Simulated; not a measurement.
# Al2HgSe4, PBE: a self-consistent calculation at fixed positions

Program: an electronic-structure code (development build), plane waves with its own PAW datasets. The cell is strained, with displaced atoms. It was generated, and needn't be a real material.

## Input

Lengths are in Å, energies in eV and positions fractional. Keys for the starting density, mixing and convergence are left out.

```yaml
crystal:
  lattice:
    - [0.048114, 5.802104, 0.048573]
    - [5.745573, 0.048114, -0.054161]
    - [2.947797, 2.879412, -5.464746]
  atoms:
    - { symbol: Al, position: [0.734323, 0.255239, 0.518302] }
    - { symbol: Hg, position: [0.007801, 0.016302, 0.975099] }
    - { symbol: Se, position: [0.411417, 0.427346, 0.715221] }
    - { symbol: Se, position: [0.578144, 0.076918, 0.311937] }
    - { symbol: Se, position: [0.876773, 0.858536, 0.734913] }
    - { symbol: Se, position: [0.144051, 0.647326, 0.23993] }
    - { symbol: Al, position: [0.502436, 0.50466, 0.981694] }
kpoints:
  mp_grid: { grid: [4, 4, 4], shift: [0.0, 0.5, 0.0] }
magnetization:
  spin_polarized: false
scf:
  occupations: { method: fermi_dirac }
  lower_state_search: "off"
hamiltonian:
  pseudopotentials: { kind: paw }
  xc: pbe
basis:
  ecutwfc: 420
```

## Result

- Free energy: -36768.7616 eV per cell, -5252.6802 eV per atom (its zero depends on the PAW datasets)
- Energy extrapolated to zero smearing: -36768.7615 eV per cell
- Valence electrons: 90
- k-points at the start of the run: 32
- Spin: not polarised

Electrons near each atom are the smooth valence density's integral over a sphere (radii in Å: Al 1.40, Hg 1.40, Se 1.40). The spheres may overlap, only waves up to 11 Å⁻¹ are summed, and the values aren't ionic charges.

| Atom | Electrons |
|---|---|
| Al 1 | 2.13 |
| Hg 2 | 18.67 |
| Se 3 | 15.19 |
| Se 4 | 14.96 |
| Se 5 | 15.14 |
| Se 6 | 15.07 |
| Al 7 | 2.14 |

Long-wave Fourier components of the smooth valence density, as its integral over the cell times exp(-iG·r), in electrons:

| h k l | d, Å | Re | Im |
|---|---|---|---|
| 0 0 1 | 5.461 | 8.01 | 3.64 |
| 1 0 0 | 5.160 | 9.44 | -1.22 |
| 0 1 1 | 5.124 | 12.3 | -0.70 |
| 1 0 1 | 5.087 | 14.4 | -1.27 |
| 0 1 0 | 5.045 | 15.2 | 6.04 |
| 1 1 1 | 4.117 | 15.6 | 2.20 |
| 1 -1 0 | 4.048 | 14.9 | 0.34 |
| 1 -1 -1 | 3.292 | 14.6 | -46.3 |
| 1 1 2 | 3.290 | 12.7 | -43.1 |
| 1 1 0 | 3.285 | 16.1 | 40.0 |
| 1 -1 1 | 3.213 | 14.2 | 46.9 |
| 1 0 -1 | 3.107 | 23.5 | -5.84 |
| 0 1 2 | 3.102 | 18.0 | 3.72 |
| 1 0 2 | 3.060 | 7.07 | 0.97 |

This state isn't known to be the ground state.
